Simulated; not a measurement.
# In4Ba, PBEsol: a self-consistent calculation at fixed positions

Program: an electronic-structure code (development build), plane waves with its own PAW datasets. The cell is a known structure type with other elements put in, at an estimated volume, with no exact symmetry. It was generated, and needn't be a real material.

## Input

Lengths are in Å, energies in eV and positions fractional. Keys for the starting density, mixing and convergence are left out.

```yaml
crystal:
  lattice:
    - [-0.05565066, 5.17945214, 0.18643188]
    - [5.08749585, -0.05565066, 0.15486057]
    - [2.33236601, 2.34092187, -5.85916276]
  atoms:
    - { symbol: In, position: [0.790287, 0.266315, 0.47674] }
    - { symbol: In, position: [0.282576, 0.691997, 0.48775] }
    - { symbol: In, position: [0.398451, 0.398143, 0.200806] }
    - { symbol: In, position: [0.586941, 0.612206, 0.756135] }
    - { symbol: Ba, position: [0.984375, 0.994929, 0.014647] }
kpoints:
  mp_grid: { grid: [4, 4, 3], shift: [0.0, 0.5, 0.5] }
magnetization:
  spin_polarized: false
scf:
  occupations: { method: fermi_dirac }
  lower_state_search: "off"
hamiltonian:
  pseudopotentials: { kind: paw }
  xc: pbesol
basis:
  ecutwfc: 420
```

## Result

- Free energy: -27965.5677 eV per cell, -5593.1135 eV per atom (its zero depends on the PAW datasets)
- Energy extrapolated to zero smearing: -27965.5312 eV per cell
- Valence electrons: 62
- k-points at the start of the run: 24
- Spin: not polarised

Electrons near each atom are the smooth valence density's integral over a sphere (radii in Å: In 1.40, Ba 1.40). The spheres may overlap, only waves up to 11 Å⁻¹ are summed, and the values aren't ionic charges.

| Atom | Electrons |
|---|---|
| In 1 | 11.42 |
| In 2 | 11.49 |
| In 3 | 11.55 |
| In 4 | 11.55 |
| Ba 5 | 7.33 |

Long-wave Fourier components of the smooth valence density, as its integral over the cell times exp(-iG·r), in electrons:

| h k l | d, Å | Re | Im |
|---|---|---|---|
| 0 0 1 | 6.009 | -11.0 | -2.64 |
| 1 0 0 | 4.880 | -10.4 | -0.27 |
| 0 1 0 | 4.786 | -14.5 | 0.09 |
| 1 0 1 | 4.626 | -7.62 | -2.51 |
| 0 1 1 | 4.578 | -5.24 | -0.96 |
| 1 -1 0 | 3.669 | 5.94 | 7.78 |
| 1 1 1 | 3.578 | 4.48 | 2.48 |
| 1 0 -1 | 3.285 | 9.58 | 0.48 |
| 0 1 -1 | 3.245 | 15.7 | -0.72 |
| 1 1 0 | 3.211 | 24.0 | -0.96 |
| 1 -1 -1 | 3.142 | 21.3 | -6.66 |
| 1 -1 1 | 3.121 | 19.7 | -3.50 |
| 1 0 2 | 3.059 | 11.4 | 2.53 |
| 0 1 2 | 3.055 | 8.92 | 0.49 |

This state isn't known to be the ground state.
